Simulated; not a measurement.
# Ba2MnTeO5S, PBE +U: a self-consistent calculation at fixed positions

Program: an electronic-structure code (development build), plane waves with its own PAW datasets. The cell is a crystal's, with a point defect. It was generated, and needn't be a real material.

## Input

Lengths are in Å, energies in eV and positions fractional. Keys for the starting density, mixing and convergence are left out.

```yaml
crystal:
  lattice:
    - [-0.060143, 4.252003, 4.199194]
    - [3.98358, 0.089689, 4.049363]
    - [4.07787, 4.196461, -0.004601]
  atoms:
    - { symbol: Ba, position: [0.213308, 0.30738, 0.228051] }
    - { symbol: Ba, position: [0.710718, 0.737365, 0.748445] }
    - { symbol: Mn, position: [0.992888, 0.000127, 0.978271], spin: 4.5 }
    - { symbol: Te, position: [0.524652, 0.466939, 0.511322] }
    - { symbol: O, position: [0.749439, 0.260354, 0.261504] }
    - { symbol: S, position: [0.250588, 0.731111, 0.279053] }
    - { symbol: O, position: [0.251437, 0.739498, 0.714989] }
    - { symbol: O, position: [0.719736, 0.226689, 0.718616] }
    - { symbol: O, position: [0.272511, 0.215408, 0.72936] }
    - { symbol: O, position: [0.743469, 0.777498, 0.210302] }
kpoints:
  mp_grid: { grid: [4, 4, 4], shift: [0.5, 0.5, 0.5] }
magnetization:
  spin_polarized: true
scf:
  occupations: { method: fermi_dirac }
  lower_state_search: "off"
hamiltonian:
  pseudopotentials: { kind: paw }
  xc: pbe
  hubbard:
    projectors: all-electron-ortho-atomic
    sites: [{ species: Mn, l: d, u_eff: 4.34 }]
basis:
  ecutwfc: 420
```

## Result

- Free energy: -26516.5129 eV per cell, -2651.6513 eV per atom (its zero depends on the PAW datasets)
- Energy extrapolated to zero smearing: -26516.5126 eV per cell
- Valence electrons: 87
- k-points at the start of the run: 32
- Spin: collinear
- Total spin moment of the cell: about 5.0 μB

Electrons near each atom are the smooth valence density's integral over a sphere (radii in Å: Ba 1.40, Mn 1.40, Te 1.40, O 0.95, S 1.32). The spheres may overlap, only waves up to 11 Å⁻¹ are summed, and the values aren't ionic charges. The spin moments are the program's own, from other spheres that don't overlap.

| Atom | Electrons | Spin moment, μB |
|---|---|---|
| Ba 1 | 7.50 | 0.00 |
| Ba 2 | 7.46 | 0.00 |
| Mn 3 | 14.47 | 3.90 |
| Te 4 | 15.75 | 0.02 |
| O 5 | 5.79 | 0.03 |
| S 6 | 5.97 | 0.03 |
| O 7 | 5.73 | 0.04 |
| O 8 | 5.94 | 0.03 |
| O 9 | 5.70 | 0.04 |
| O 10 | 5.67 | 0.04 |

Eigenvalues of the Hubbard occupation matrices (spin up; spin down):

- Mn 3 3d: 0.95 0.97 0.99 1.00 1.00; 0.04 0.05 0.06 0.09 0.12

Long-wave Fourier components of the smooth valence density, as its integral over the cell times exp(-iG·r), in electrons:

| h k l | d, Å | Re | Im |
|---|---|---|---|
| 1 0 0 | 4.860 | -1.84 | 3.23 |
| 0 0 1 | 4.777 | -1.81 | 3.47 |
| 1 1 1 | 4.764 | -2.71 | 2.87 |
| 0 1 0 | 4.630 | -0.35 | -3.00 |
| 1 0 1 | 4.177 | 24.4 | -2.83 |
| 1 1 0 | 4.122 | 21.6 | 2.54 |
| 0 1 1 | 4.059 | 21.2 | 6.80 |
| 2 1 1 | 2.987 | 18.9 | 0.21 |
| 1 0 -1 | 2.949 | 15.2 | 2.63 |
| 1 1 2 | 2.925 | 19.1 | 3.53 |
| 1 -1 0 | 2.897 | 16.9 | -0.78 |
| 0 1 -1 | 2.884 | 17.9 | 0.01 |
| 1 2 1 | 2.839 | 13.2 | 4.41 |
| 2 0 1 | 2.536 | 3.26 | 3.32 |

This state isn't known to be the ground state.
